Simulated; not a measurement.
# Li4Mn2Si2O8, r2SCAN: a self-consistent calculation at fixed positions

Program: an electronic-structure code (development build), plane waves with its own PAW datasets. The cell is strained, with displaced atoms. It was generated, and needn't be a real material.

## Input

Lengths are in Å, energies in eV and positions fractional. Keys for the starting density, mixing and convergence are left out.

```yaml
crystal:
  lattice:
    - [6.710175, 0.059459, 0.029947]
    - [0.050553, 5.446723, 0.091196]
    - [0.023568, 0.084413, 5.041537]
  atoms:
    - { symbol: Li, position: [0.736191, 0.837903, 0.041017] }
    - { symbol: Li, position: [0.775253, 0.138582, 0.487672] }
    - { symbol: Li, position: [0.244179, 0.85435, 0.98387] }
    - { symbol: Li, position: [0.237773, 0.165761, 0.477456] }
    - { symbol: Mn, position: [0.522556, 0.357147, 0.989063] }
    - { symbol: Mn, position: [0.978975, 0.665898, 0.514133] }
    - { symbol: Si, position: [0.017238, 0.312018, 0.982499] }
    - { symbol: Si, position: [0.512449, 0.661503, 0.446282] }
    - { symbol: O, position: [0.488036, 0.697757, 0.17141] }
    - { symbol: O, position: [0.008096, 0.333431, 0.651018] }
    - { symbol: O, position: [0.517014, 0.385238, 0.57355] }
    - { symbol: O, position: [0.999977, 0.584002, 0.056093] }
    - { symbol: O, position: [0.777007, 0.183746, 0.080323] }
    - { symbol: O, position: [0.704996, 0.812157, 0.613391] }
    - { symbol: O, position: [0.207059, 0.189047, 0.082341] }
    - { symbol: O, position: [0.310763, 0.806242, 0.622982] }
kpoints:
  mp_grid: { grid: [3, 4, 4], shift: [0.5, 0.0, 0.5] }
magnetization:
  spin_polarized: false
scf:
  occupations: { method: fermi_dirac }
  lower_state_search: "off"
hamiltonian:
  pseudopotentials: { kind: paw }
  xc: r2scan
basis:
  ecutwfc: 500
```

## Result

- Free energy: -14462.2682 eV per cell, -903.8918 eV per atom (its zero depends on the PAW datasets)
- Energy extrapolated to zero smearing: -14462.1340 eV per cell
- Valence electrons: 98
- k-points at the start of the run: 24
- Spin: not polarised

Electrons near each atom are the smooth valence density's integral over a sphere (radii in Å: Li 1.40, Mn 1.40, Si 1.40, O 0.95). The spheres may overlap, only waves up to 11 Å⁻¹ are summed, and the values aren't ionic charges.

| Atom | Electrons |
|---|---|
| Li 1 | 3.32 |
| Li 2 | 3.23 |
| Li 3 | 3.45 |
| Li 4 | 3.13 |
| Mn 5 | 14.21 |
| Mn 6 | 14.25 |
| Si 7 | 7.46 |
| Si 8 | 7.48 |
| O 9 | 6.05 |
| O 10 | 5.86 |
| O 11 | 5.83 |
| O 12 | 5.87 |
| O 13 | 5.76 |
| O 14 | 5.75 |
| O 15 | 5.93 |
| O 16 | 5.71 |

Long-wave Fourier components of the smooth valence density, as its integral over the cell times exp(-iG·r), in electrons:

| h k l | d, Å | Re | Im |
|---|---|---|---|
| 1 0 0 | 6.709 | -0.76 | 3.75 |
| 0 1 0 | 5.444 | -16.7 | 0.69 |
| 0 0 1 | 5.039 | 1.17 | 2.99 |
| 1 1 0 | 4.265 | -0.24 | 5.51 |
| 1 -1 0 | 4.191 | 0.09 | -8.65 |
| 1 0 1 | 4.046 | -12.0 | 1.27 |
| 1 0 -1 | 4.013 | -12.4 | -3.18 |
| 0 1 1 | 3.761 | -1.16 | -21.2 |
| 0 1 -1 | 3.638 | 0.03 | -17.9 |
| 2 0 0 | 3.355 | 18.4 | -1.77 |
| 1 1 1 | 3.308 | 8.86 | -2.04 |
| 1 -1 -1 | 3.255 | 2.14 | 2.47 |
| 1 1 -1 | 3.206 | 11.2 | 0.17 |
| 1 -1 1 | 3.191 | 7.03 | -1.97 |

This state isn't known to be the ground state.
